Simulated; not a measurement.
# Ho2P2O8, r2SCAN: a self-consistent calculation at fixed positions

Program: an electronic-structure code (development build), plane waves with its own PAW datasets. The cell is a slab in vacuum. It was generated, and needn't be a real material.

## Input

Lengths are in Å, energies in eV and positions fractional. Keys for the starting density, mixing and convergence are left out.

```yaml
crystal:
  lattice:
    - [5.620426, 0.0, 0.0]
    - [-1.414521, -5.535087, 0.0]
    - [0.0, 0.0, 14.754179]
  atoms:
    - { symbol: Ho, position: [0.73428, 0.292403, 0.010746] }
    - { symbol: Ho, position: [0.146841, 0.872949, 0.088944] }
    - { symbol: P, position: [0.893439, 0.096284, 0.242859] }
    - { symbol: P, position: [0.513865, 0.499919, 0.169632] }
    - { symbol: O, position: [0.884777, 0.133632, 0.145817] }
    - { symbol: O, position: [0.756424, 0.609371, 0.121723] }
    - { symbol: O, position: [0.084243, 0.957372, 0.252333] }
    - { symbol: O, position: [0.400101, 0.258472, 0.119601] }
    - { symbol: O, position: [0.553375, 0.494356, 0.265358] }
    - { symbol: O, position: [0.03248, 0.359176, 0.295483] }
    - { symbol: O, position: [0.378288, 0.669317, 0.156131] }
    - { symbol: O, position: [0.66375, 0.012464, 0.29205] }
kpoints:
  mp_grid: { grid: [4, 3, 1], shift: [0.5, 0.0, 0.0] }
magnetization:
  spin_polarized: false
scf:
  occupations: { method: gaussian, width: 0.0382 }
  lower_state_search: standard
hamiltonian:
  pseudopotentials: { kind: paw }
  xc: r2scan
basis:
  ecutwfc: 500
```

## Result

- Free energy: -28721.2167 eV per cell, -2393.4347 eV per atom (its zero depends on the PAW datasets)
- Energy extrapolated to zero smearing: -28721.1797 eV per cell
- Valence electrons: 100
- k-points at the start of the run: 6
- Spin: not polarised

Electrons near each atom are the smooth valence density's integral over a sphere (radii in Å: Ho 1.40, P 1.39, O 0.95). The spheres may overlap, only waves up to 11 Å⁻¹ are summed, and the values aren't ionic charges.

| Atom | Electrons |
|---|---|
| Ho 1 | 18.83 |
| Ho 2 | 18.83 |
| P 3 | 10.30 |
| P 4 | 11.26 |
| O 5 | 6.02 |
| O 6 | 5.94 |
| O 7 | 5.84 |
| O 8 | 5.90 |
| O 9 | 5.87 |
| O 10 | 5.46 |
| O 11 | 6.10 |
| O 12 | 5.81 |

Long-wave Fourier components of the smooth valence density, as its integral over the cell times exp(-iG·r), in electrons:

| h k l | d, Å | Re | Im |
|---|---|---|---|
| 0 0 1 | 14.754 | 51.4 | -62.6 |
| 0 0 2 | 7.377 | -3.53 | -38.6 |
| 0 1 0 | 5.535 | 5.33 | -10.9 |
| 1 0 0 | 5.445 | 6.05 | 10.6 |
| 0 1 1 | 5.182 | 1.60 | -11.5 |
| 0 1 -1 | 5.182 | 1.86 | -1.01 |
| 1 0 1 | 5.109 | 2.53 | 2.31 |
| 1 0 -1 | 5.109 | 2.72 | 10.5 |
| 0 0 3 | 4.918 | 3.73 | -11.1 |
| 1 -1 0 | 4.475 | -5.87 | -14.6 |
| 0 1 2 | 4.427 | 7.21 | -11.8 |
| 0 1 -2 | 4.427 | -11.1 | -3.35 |
| 1 0 2 | 4.381 | -8.26 | 4.96 |
| 1 0 -2 | 4.381 | 9.43 | 9.47 |

This state isn't known to be the ground state.
